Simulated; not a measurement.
# Pd4Rb2O6, r2SCAN: a self-consistent calculation at fixed positions

Program: an electronic-structure code (development build), plane waves with its own PAW datasets. The cell is a known structure type with other elements put in, then strained and with its atoms displaced. It was generated, and needn't be a real material.

## Input

Lengths are in Å, energies in eV and positions fractional. Keys for the starting density, mixing and convergence are left out.

```yaml
crystal:
  lattice:
    - [-0.010141, 3.637183, -0.022494]
    - [6.367909, -1.835503, -0.091508]
    - [1.918602, 0.035855, -6.96762]
  atoms:
    - { symbol: Pd, position: [0.628196, 0.29861, 0.918934] }
    - { symbol: Pd, position: [0.343794, 0.698477, 0.075043] }
    - { symbol: Pd, position: [0.999255, 0.008516, 0.218814] }
    - { symbol: Pd, position: [0.987895, 0.987341, 0.767208] }
    - { symbol: Rb, position: [0.347933, 0.726004, 0.550577] }
    - { symbol: Rb, position: [0.639933, 0.282467, 0.437857] }
    - { symbol: O, position: [0.822736, 0.657926, 0.86084] }
    - { symbol: O, position: [0.181733, 0.345346, 0.124152] }
    - { symbol: O, position: [0.5139, 0.999834, 0.806477] }
    - { symbol: O, position: [0.520582, 0.004376, 0.194439] }
    - { symbol: O, position: [0.143409, 0.314513, 0.714765] }
    - { symbol: O, position: [0.84965, 0.688493, 0.270459] }
kpoints:
  mp_grid: { grid: [5, 3, 3], shift: [0.5, 0.0, 0.5] }
magnetization:
  spin_polarized: false
scf:
  occupations: { method: fermi_dirac }
  lower_state_search: "off"
hamiltonian:
  pseudopotentials: { kind: paw }
  xc: r2scan
basis:
  ecutwfc: 500
```

## Result

- Free energy: -37899.0905 eV per cell, -3158.2575 eV per atom (its zero depends on the PAW datasets)
- Energy extrapolated to zero smearing: -37898.9350 eV per cell
- Valence electrons: 126
- k-points at the start of the run: 23
- Spin: not polarised

Electrons near each atom are the smooth valence density's integral over a sphere (radii in Å: Pd 1.40, Rb 1.40, O 0.95). The spheres may overlap, only waves up to 11 Å⁻¹ are summed, and the values aren't ionic charges.

| Atom | Electrons |
|---|---|
| Pd 1 | 16.97 |
| Pd 2 | 16.98 |
| Pd 3 | 18.29 |
| Pd 4 | 18.20 |
| Rb 5 | 7.60 |
| Rb 6 | 7.59 |
| O 7 | 5.56 |
| O 8 | 5.55 |
| O 9 | 5.84 |
| O 10 | 5.87 |
| O 11 | 5.58 |
| O 12 | 5.60 |

Long-wave Fourier components of the smooth valence density, as its integral over the cell times exp(-iG·r), in electrons:

| h k l | d, Å | Re | Im |
|---|---|---|---|
| 0 0 1 | 6.935 | 29.3 | 0.53 |
| 0 1 0 | 6.107 | 19.9 | 0.34 |
| 0 1 1 | 5.397 | 9.09 | 0.22 |
| 0 1 -1 | 4.053 | -10.9 | -0.04 |
| 1 -1 0 | 3.494 | 5.21 | 0.20 |
| 1 0 0 | 3.478 | 4.00 | 0.48 |
| 0 0 2 | 3.468 | -19.7 | -1.93 |
| 0 1 2 | 3.462 | -18.3 | -1.97 |
| 1 0 1 | 3.229 | -11.9 | -0.91 |
| 1 -1 -1 | 3.210 | -9.06 | -0.79 |
| 0 2 1 | 3.139 | -13.0 | -1.12 |
| 0 2 0 | 3.054 | -4.51 | 0.63 |
| 1 -1 1 | 3.038 | 2.59 | 0.44 |
| 1 0 -1 | 3.000 | -0.29 | -0.34 |

This state isn't known to be the ground state.
